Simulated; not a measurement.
# Sn2AlNiSr3, r2SCAN: a self-consistent calculation at fixed positions

Program: an electronic-structure code (development build), plane waves with its own PAW datasets. The cell is a crystal's, with a point defect. It was generated, and needn't be a real material.

## Input

Lengths are in Å, energies in eV and positions fractional. Keys for the starting density, mixing and convergence are left out.

```yaml
crystal:
  lattice:
    - [-0.102221, -0.068646, 4.835985]
    - [4.484627, 0.138654, -0.092317]
    - [2.600775, 9.809775, -2.601575]
  atoms:
    - { symbol: Sn, position: [0.323687, 0.598327, 0.720364] }
    - { symbol: Sn, position: [0.648728, 0.404368, 0.273831] }
    - { symbol: Al, position: [0.482281, 0.963757, 0.870393] }
    - { symbol: Ni, position: [0.562746, 0.908064, 0.128768] }
    - { symbol: Sr, position: [0.932152, 0.454232, 0.964721] }
    - { symbol: Sr, position: [0.157785, 0.845814, 0.358467] }
    - { symbol: Sr, position: [0.86456, 0.201831, 0.614836] }
kpoints:
  mp_grid: { grid: [4, 4, 2], shift: [0.5, 0.0, 0.0] }
magnetization:
  spin_polarized: false
scf:
  occupations: { method: fermi_dirac }
  lower_state_search: "off"
hamiltonian:
  pseudopotentials: { kind: paw }
  xc: r2scan
basis:
  ecutwfc: 500
```

## Result

- Free energy: -29130.4599 eV per cell, -4161.4943 eV per atom (its zero depends on the PAW datasets)
- Energy extrapolated to zero smearing: -29130.3858 eV per cell
- Valence electrons: 79
- k-points at the start of the run: 16
- Spin: not polarised

Electrons near each atom are the smooth valence density's integral over a sphere (radii in Å: Sn 1.40, Al 1.40, Ni 1.38, Sr 1.40). The spheres may overlap, only waves up to 11 Å⁻¹ are summed, and the values aren't ionic charges.

| Atom | Electrons |
|---|---|
| Sn 1 | 12.49 |
| Sn 2 | 12.40 |
| Al 3 | 2.09 |
| Ni 4 | 17.50 |
| Sr 5 | 8.03 |
| Sr 6 | 8.02 |
| Sr 7 | 8.07 |

Long-wave Fourier components of the smooth valence density, as its integral over the cell times exp(-iG·r), in electrons:

| h k l | d, Å | Re | Im |
|---|---|---|---|
| 0 0 1 | 9.689 | 5.82 | -9.92 |
| 0 0 2 | 4.845 | -16.3 | -12.3 |
| 1 0 -1 | 4.717 | -23.6 | -5.46 |
| 1 0 0 | 4.659 | -13.2 | 7.27 |
| 0 1 1 | 4.421 | 5.71 | -5.93 |
| 0 1 0 | 4.303 | -3.52 | 6.40 |
| 1 0 -2 | 3.919 | 6.73 | -10.1 |
| 1 0 1 | 3.821 | 5.08 | 18.6 |
| 0 1 2 | 3.790 | 11.3 | -15.5 |
| 0 1 -1 | 3.577 | 0.99 | 15.7 |
| 1 -1 -1 | 3.351 | 8.01 | 4.72 |
| 1 -1 -2 | 3.232 | -29.4 | -5.89 |
| 0 0 3 | 3.230 | 8.66 | -3.40 |
| 1 1 0 | 3.219 | 7.15 | -6.83 |

This state isn't known to be the ground state.
